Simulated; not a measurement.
# Nb2S2, r2SCAN: a self-consistent calculation at fixed positions

Program: an electronic-structure code (development build), plane waves with its own PAW datasets. The cell is a known structure type with other elements put in, at an estimated volume. It was generated, and needn't be a real material.

## Input

Lengths are in Å, energies in eV and positions fractional. Keys for the starting density, mixing and convergence are left out.

```yaml
crystal:
  lattice:
    - [1.71434131, 2.96932171, 0.0]
    - [-1.71434131, 2.96932171, 0.0]
    - [0.0, 0.0, 5.93860142]
  atoms:
    - { symbol: Nb, position: [0.0, 0.0, 0.0] }
    - { symbol: Nb, position: [0.0, 0.0, 0.5] }
    - { symbol: S, position: [0.3333, 0.3334, 0.25] }
    - { symbol: S, position: [0.6666, 0.6667, 0.75] }
kpoints:
  mp_grid: { grid: [6, 6, 3], shift: [0.0, 0.0, 0.5] }
magnetization:
  spin_polarized: false
scf:
  occupations: { method: fermi_dirac, width: 0.0135 }
  lower_state_search: "off"
hamiltonian:
  pseudopotentials: { kind: paw }
  xc: r2scan
basis:
  ecutwfc: 500
```

## Result

- Free energy: -10942.5471 eV per cell, -2735.6368 eV per atom (its zero depends on the PAW datasets)
- Energy extrapolated to zero smearing: -10942.5447 eV per cell
- Valence electrons: 38
- k-points at the start of the run: 26
- Spin: not polarised

Electrons near each atom are the smooth valence density's integral over a sphere (radii in Å: Nb 1.40, S 1.32). The spheres may overlap, only waves up to 11 Å⁻¹ are summed, and the values aren't ionic charges.

| Atom | Electrons |
|---|---|
| Nb 1 | 11.68 |
| Nb 2 | 11.68 |
| S 3 | 5.90 |
| S 4 | 5.90 |

Long-wave Fourier components of the smooth valence density, as its integral over the cell times exp(-iG·r), in electrons:

| h k l | d, Å | Re | Im |
|---|---|---|---|
| 0 1 0 | 2.969 | 10.9 | 0.00 |
| 1 0 0 | 2.969 | 10.9 | 0.00 |
| 1 1 0 | 2.969 | 10.9 | 0.00 |
| 0 0 2 | 2.969 | 8.25 | 0.00 |
| 0 1 1 | 2.656 | -3.56 | 0.00 |
| 0 1 -1 | 2.656 | 3.56 | 0.00 |
| 1 0 1 | 2.656 | -3.56 | 0.00 |
| 1 0 -1 | 2.656 | 3.56 | 0.00 |
| 1 1 1 | 2.656 | 3.56 | 0.00 |
| 1 1 -1 | 2.656 | -3.56 | 0.00 |
| 0 1 2 | 2.100 | 9.10 | 0.00 |
| 0 1 -2 | 2.100 | 9.10 | 0.00 |
| 1 0 2 | 2.100 | 9.10 | 0.00 |
| 1 0 -2 | 2.100 | 9.10 | 0.00 |

This state isn't known to be the ground state.
